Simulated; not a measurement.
# Ba2Cr2S4, HSE06: a self-consistent calculation at fixed positions

Program: an electronic-structure code (development build), plane waves with its own PAW datasets. The cell matches entry 4321901 of the Crystallography Open Database, at 0.996 times its volume per atom.

## Input

Lengths are in Å, energies in eV and positions fractional. Keys for the starting density, mixing and convergence are left out.

```yaml
crystal:
  lattice:
    - [4.254363, 0.0, 0.0]
    - [0.0, 4.787382, 0.0]
    - [0.0, 0.0, 9.429077]
  atoms:
    - { symbol: Ba, position: [0.25, 0.75, 0.32245] }
    - { symbol: Ba, position: [0.75, 0.25, 0.67755] }
    - { symbol: Cr, position: [0.75, 0.25, 0.0906] }
    - { symbol: Cr, position: [0.25, 0.75, 0.9094] }
    - { symbol: S, position: [0.75, 0.75, 0.0557] }
    - { symbol: S, position: [0.25, 0.25, 0.9443] }
    - { symbol: S, position: [0.75, 0.25, 0.3473] }
    - { symbol: S, position: [0.25, 0.75, 0.6527] }
kpoints:
  mp_grid: { grid: [3, 3, 1], shift: [0, 0, 0] }
magnetization:
  spin_polarized: false
scf:
  occupations: { method: fermi_dirac }
hamiltonian:
  pseudopotentials: { kind: paw }
  xc: hse06
basis:
  ecutwfc: 420
```

## Result

The hybrid ran on the mesh above. Its free energy and density were then corrected to a 4×4×2 mesh, by adding the change that a PBE run showed between the two meshes.

- Free energy: -22278.6837 eV per cell, -2784.8355 eV per atom (its zero depends on the PAW datasets)
- Valence electrons: 72
- k-points at the start of the run: 4
- Spin: not polarised

Electrons near each atom are the smooth valence density's integral over a sphere (radii in Å: Ba 1.40, Cr 1.40, S 1.32). The spheres may overlap, only waves up to 11 Å⁻¹ are summed, and the values aren't ionic charges.

| Atom | Electrons |
|---|---|
| Ba 1 | 7.34 |
| Ba 2 | 7.34 |
| Cr 3 | 13.22 |
| Cr 4 | 13.22 |
| S 5 | 5.47 |
| S 6 | 5.47 |
| S 7 | 5.39 |
| S 8 | 5.39 |

Long-wave Fourier components of the smooth valence density, as its integral over the cell times exp(-iG·r), in electrons:

| h k l | d, Å | Re | Im |
|---|---|---|---|
| 0 0 1 | 9.429 | 18.8 | 0.00 |
| 0 0 2 | 4.715 | 5.91 | 0.00 |
| 0 1 1 | 4.269 | -6.11 | 0.00 |
| 0 1 -1 | 4.269 | 6.11 | 0.00 |
| 1 0 1 | 3.878 | 11.6 | 0.00 |
| 1 0 -1 | 3.878 | -11.6 | 0.00 |
| 0 1 2 | 3.359 | -14.5 | 0.00 |
| 0 1 -2 | 3.359 | 14.5 | 0.00 |
| 1 1 0 | 3.180 | 27.0 | 0.00 |
| 1 -1 0 | 3.180 | -27.0 | 0.00 |
| 1 0 2 | 3.159 | 21.9 | 0.00 |
| 1 0 -2 | 3.159 | -21.9 | 0.00 |
| 0 0 3 | 3.143 | 13.2 | 0.00 |
| 1 1 1 | 3.013 | 4.53 | 0.00 |

This state isn't known to be the ground state.
